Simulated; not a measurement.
# Te8Os4B, PBE: a self-consistent calculation at fixed positions

Program: an electronic-structure code (development build), plane waves with its own PAW datasets. The cell is a crystal's, with a point defect. It was generated, and needn't be a real material.

## Input

Lengths are in Å, energies in eV and positions fractional. Keys for the starting density, mixing and convergence are left out.

```yaml
crystal:
  lattice:
    - [6.45865, 0.055057, -0.04791]
    - [0.055057, 6.583415, -0.02983]
    - [-0.04791, -0.02983, 6.496814]
  atoms:
    - { symbol: Te, position: [0.357815, 0.366309, 0.378395] }
    - { symbol: Te, position: [0.142334, 0.637938, 0.882933] }
    - { symbol: Te, position: [0.873586, 0.131524, 0.653532] }
    - { symbol: Te, position: [0.628971, 0.881145, 0.122341] }
    - { symbol: Te, position: [0.620166, 0.628001, 0.631285] }
    - { symbol: Te, position: [0.875879, 0.365143, 0.138031] }
    - { symbol: Te, position: [0.101424, 0.864183, 0.377491] }
    - { symbol: Te, position: [0.388001, 0.1349, 0.863629] }
    - { symbol: Os, position: [0.994645, 0.00563, 0.005606] }
    - { symbol: Os, position: [0.483728, 0.979137, 0.499752] }
    - { symbol: Os, position: [0.501784, 0.492995, 0.992582] }
    - { symbol: Os, position: [0.99985, 0.499909, 0.484982] }
    - { symbol: B, position: [0.420488, 0.792446, 0.844052] }
kpoints:
  mp_grid: { grid: [3, 3, 3], shift: [0.5, 0.0, 0.0] }
magnetization:
  spin_polarized: false
scf:
  occupations: { method: fermi_dirac }
  lower_state_search: "off"
hamiltonian:
  pseudopotentials: { kind: paw }
  xc: pbe
basis:
  ecutwfc: 420
```

## Result

- Free energy: -101528.9064 eV per cell, -7809.9159 eV per atom (its zero depends on the PAW datasets)
- Energy extrapolated to zero smearing: -101528.8026 eV per cell
- Valence electrons: 195
- k-points at the start of the run: 14
- Spin: not polarised

Electrons near each atom are the smooth valence density's integral over a sphere (radii in Å: Te 1.40, Os 1.40, B 1.15). The spheres may overlap, only waves up to 11 Å⁻¹ are summed, and the values aren't ionic charges.

| Atom | Electrons |
|---|---|
| Te 1 | 14.18 |
| Te 2 | 14.37 |
| Te 3 | 14.18 |
| Te 4 | 14.25 |
| Te 5 | 14.34 |
| Te 6 | 14.29 |
| Te 7 | 14.22 |
| Te 8 | 14.30 |
| Os 9 | 15.00 |
| Os 10 | 14.89 |
| Os 11 | 15.05 |
| Os 12 | 14.97 |
| B 13 | 3.17 |

Long-wave Fourier components of the smooth valence density, as its integral over the cell times exp(-iG·r), in electrons:

| h k l | d, Å | Re | Im |
|---|---|---|---|
| 0 1 0 | 6.582 | 1.35 | 2.23 |
| 0 0 1 | 6.496 | 2.45 | 2.78 |
| 1 0 0 | 6.457 | -1.50 | -1.66 |
| 1 1 0 | 4.649 | 1.95 | -0.14 |
| 0 1 -1 | 4.644 | 3.39 | -3.47 |
| 1 0 -1 | 4.614 | -3.22 | 9.90 |
| 0 1 1 | 4.603 | 0.93 | 0.59 |
| 1 -1 0 | 4.572 | -1.60 | 4.50 |
| 1 0 1 | 4.546 | -1.21 | -5.01 |
| 1 1 -1 | 3.811 | 15.7 | -2.32 |
| 1 1 1 | 3.751 | 20.7 | 7.31 |
| 1 -1 -1 | 3.746 | 13.4 | 2.27 |
| 1 -1 1 | 3.731 | 10.6 | 3.29 |
| 0 2 0 | 3.291 | 31.2 | 3.55 |

This state isn't known to be the ground state.
